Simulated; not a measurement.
# F2O2KTl, a composed functional: a self-consistent calculation at fixed positions

Program: an electronic-structure code (development build), plane waves with its own PAW datasets. The cell is a known structure type with other elements put in, at an estimated volume. It was generated, and needn't be a real material.

## Input

Lengths are in Å, energies in eV and positions fractional. Keys for the starting density, mixing and convergence are left out.

```yaml
crystal:
  lattice:
    - [1.322718, -4.040875, 0.0]
    - [0.0, 2.236921, -3.615861]
    - [5.511054, 4.040875, 0.0]
  atoms:
    - { symbol: F, position: [0.356, 0.644, 0.068] }
    - { symbol: F, position: [0.644, 0.356, 0.932] }
    - { symbol: O, position: [0.102, 0.898, 0.306] }
    - { symbol: O, position: [0.898, 0.102, 0.694] }
    - { symbol: K, position: [0.5, 0.5, 0.5] }
    - { symbol: Tl, position: [0.0, 0.0, 0.0] }
kpoints:
  mp_grid: { grid: [3, 3, 2], shift: [0, 0, 0] }
magnetization:
  spin_polarized: false
scf:
  occupations: { method: cold, width: 0.2327 }
hamiltonian:
  pseudopotentials: { kind: paw }
  xc:
    exchange: hjs_pbesol
    correlation: pbesol
    exx: { coeff: 0.2, omega: 0.231 }
basis:
  ecutwfc: 420
```

## Result

The hybrid ran on the mesh above. Its free energy and density were then corrected to a 5×5×3 mesh, by adding the change that a PBEsol run showed between the two meshes.

- Free energy: -15572.3918 eV per cell, -2595.3986 eV per atom (its zero depends on the PAW datasets)
- Valence electrons: 48
- k-points at the start of the run: 8
- Spin: not polarised

Electrons near each atom are the smooth valence density's integral over a sphere (radii in Å: F 0.96, O 0.95, K 1.40, Tl 1.40). The spheres may overlap, only waves up to 11 Å⁻¹ are summed, and the values aren't ionic charges.

| Atom | Electrons |
|---|---|
| F 1 | 6.65 |
| F 2 | 6.65 |
| O 3 | 5.44 |
| O 4 | 5.44 |
| K 5 | 7.86 |
| Tl 6 | 11.45 |

Long-wave Fourier components of the smooth valence density, as its integral over the cell times exp(-iG·r), in electrons:

| h k l | d, Å | Re | Im |
|---|---|---|---|
| 0 0 1 | 6.378 | 11.6 | 0.00 |
| 1 0 0 | 3.616 | 2.64 | 0.00 |
| 1 -1 -1 | 3.616 | 2.47 | 0.00 |
| 0 1 0 | 3.616 | 2.64 | 0.00 |
| 1 0 -1 | 3.436 | 13.4 | 0.00 |
| 1 -1 0 | 3.436 | 13.3 | 0.00 |
| 0 1 1 | 3.436 | 13.4 | 0.00 |
| 0 0 2 | 3.189 | 13.0 | 0.00 |
| 0 1 -1 | 2.918 | -5.35 | 0.00 |
| 1 0 1 | 2.918 | -5.35 | 0.00 |
| 1 -1 -2 | 2.918 | -5.19 | 0.00 |
| 1 -1 1 | 2.653 | -4.44 | 0.00 |
| 1 0 -2 | 2.653 | -4.65 | 0.00 |
| 0 1 2 | 2.653 | -4.65 | 0.00 |

This state isn't known to be the ground state.
